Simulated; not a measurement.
# SeMo, r2SCAN: a self-consistent calculation at fixed positions

Program: an electronic-structure code (development build), plane waves with its own PAW datasets. The cell is a known structure type with other elements put in, at an estimated volume. It was generated, and needn't be a real material.

## Input

Lengths are in Å, energies in eV and positions fractional. Keys for the starting density, mixing and convergence are left out.

```yaml
crystal:
  lattice:
    - [0.0, 2.687292, 2.687292]
    - [2.687292, 0.0, 2.687292]
    - [2.687292, 2.687292, 0.0]
  atoms:
    - { symbol: Se, position: [0.5, 0.5, 0.5] }
    - { symbol: Mo, position: [0.0, 0.0, 0.0] }
kpoints:
  mp_grid: { grid: [6, 6, 6], shift: [0.0, 0.0, 0.0] }
magnetization:
  spin_polarized: false
scf:
  occupations: { method: fermi_dirac, width: 0.0121 }
  lower_state_search: "off"
hamiltonian:
  pseudopotentials: { kind: paw }
  xc: r2scan
basis:
  ecutwfc: 500
```

## Result

- Free energy: -10444.4659 eV per cell, -5222.2330 eV per atom (its zero depends on the PAW datasets)
- Energy extrapolated to zero smearing: -10444.4650 eV per cell
- Valence electrons: 30
- k-points at the start of the run: 16
- Spin: not polarised

Electrons near each atom are the smooth valence density's integral over a sphere (radii in Å: Se 1.40, Mo 1.40). The spheres may overlap, only waves up to 11 Å⁻¹ are summed, and the values aren't ionic charges.

| Atom | Electrons |
|---|---|
| Se 1 | 15.31 |
| Mo 2 | 12.49 |

Long-wave Fourier components of the smooth valence density, as its integral over the cell times exp(-iG·r), in electrons:

| h k l | d, Å | Re | Im |
|---|---|---|---|
| 0 0 1 | 3.103 | -3.14 | 0.00 |
| 0 1 0 | 3.103 | -3.14 | 0.00 |
| 1 0 0 | 3.103 | -3.14 | 0.00 |
| 1 1 1 | 3.103 | -3.14 | 0.00 |
| 0 1 1 | 2.687 | 16.8 | 0.00 |
| 1 0 1 | 2.687 | 16.8 | 0.00 |
| 1 1 0 | 2.687 | 16.8 | 0.00 |
| 1 -1 0 | 1.900 | 11.4 | 0.00 |
| 0 1 -1 | 1.900 | 11.4 | 0.00 |
| 1 0 -1 | 1.900 | 11.4 | 0.00 |
| 1 1 2 | 1.900 | 11.4 | 0.00 |
| 1 2 1 | 1.900 | 11.4 | 0.00 |
| 2 1 1 | 1.900 | 11.4 | 0.00 |
| 0 2 1 | 1.621 | -3.38 | 0.00 |

This state isn't known to be the ground state.
